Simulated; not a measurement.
# Bi4Pd2O8, PBE: a self-consistent calculation at fixed positions

Program: an electronic-structure code (development build), plane waves with its own PAW datasets. The cell is disordered. It was generated, and needn't be a real material.

## Input

Lengths are in Å, energies in eV and positions fractional. Keys for the starting density, mixing and convergence are left out.

```yaml
crystal:
  lattice:
    - [5.831158, 1.07704, -0.194337]
    - [0.551889, 6.42504, 0.097601]
    - [0.105841, 0.300766, 6.140584]
  atoms:
    - { symbol: Bi, position: [0.360726, 0.613599, 0.802899] }
    - { symbol: Bi, position: [0.53606, 0.589068, 0.314797] }
    - { symbol: Bi, position: [0.398756, 0.085702, 0.822164] }
    - { symbol: Bi, position: [0.760128, 0.096715, 0.39773] }
    - { symbol: Pd, position: [0.02628, 0.626152, 0.417959] }
    - { symbol: Pd, position: [0.976712, 0.348372, 0.058049] }
    - { symbol: O, position: [0.668693, 0.776562, 0.62518] }
    - { symbol: O, position: [0.213821, 0.869842, 0.101715] }
    - { symbol: O, position: [0.702592, 0.860655, 0.096863] }
    - { symbol: O, position: [0.030443, 0.270136, 0.598028] }
    - { symbol: O, position: [0.204868, 0.951458, 0.470121] }
    - { symbol: O, position: [0.375823, 0.062701, 0.235339] }
    - { symbol: O, position: [0.710731, 0.289241, 0.76824] }
    - { symbol: O, position: [0.334156, 0.284607, 0.44733] }
kpoints:
  mp_grid: { grid: [3, 3, 3], shift: [0.5, 0.5, 0.5] }
magnetization:
  spin_polarized: false
scf:
  occupations: { method: fermi_dirac }
  lower_state_search: "off"
hamiltonian:
  pseudopotentials: { kind: paw }
  xc: pbe
basis:
  ecutwfc: 420
```

## Result

- Free energy: -68048.3758 eV per cell, -4860.5983 eV per atom (its zero depends on the PAW datasets)
- Energy extrapolated to zero smearing: -68048.2265 eV per cell
- Valence electrons: 144
- k-points at the start of the run: 14
- Spin: not polarised

Electrons near each atom are the smooth valence density's integral over a sphere (radii in Å: Bi 1.40, Pd 1.40, O 0.95). The spheres may overlap, only waves up to 11 Å⁻¹ are summed, and the values aren't ionic charges.

| Atom | Electrons |
|---|---|
| Bi 1 | 12.61 |
| Bi 2 | 12.60 |
| Bi 3 | 12.55 |
| Bi 4 | 12.54 |
| Pd 5 | 16.97 |
| Pd 6 | 16.93 |
| O 7 | 5.44 |
| O 8 | 5.38 |
| O 9 | 5.40 |
| O 10 | 5.33 |
| O 11 | 5.35 |
| O 12 | 5.31 |
| O 13 | 5.40 |
| O 14 | 5.41 |

Long-wave Fourier components of the smooth valence density, as its integral over the cell times exp(-iG·r), in electrons:

| h k l | d, Å | Re | Im |
|---|---|---|---|
| 0 1 0 | 6.205 | -4.04 | -3.27 |
| 0 0 1 | 6.134 | -13.3 | -11.7 |
| 1 0 0 | 5.720 | -1.35 | -6.70 |
| 1 1 0 | 4.904 | -8.24 | -9.90 |
| 0 1 1 | 4.522 | 7.44 | -6.82 |
| 1 0 -1 | 4.237 | -10.6 | 9.20 |
| 0 1 -1 | 4.218 | -5.19 | -9.06 |
| 1 0 1 | 4.132 | 3.66 | -15.8 |
| 1 1 1 | 3.894 | -1.75 | -16.6 |
| 1 1 -1 | 3.769 | -3.24 | -21.2 |
| 1 -1 0 | 3.740 | -17.4 | 8.60 |
| 1 -1 -1 | 3.279 | -5.30 | 7.30 |
| 1 -1 1 | 3.113 | -10.0 | 5.95 |
| 0 2 0 | 3.102 | -3.76 | -15.5 |

This state isn't known to be the ground state.
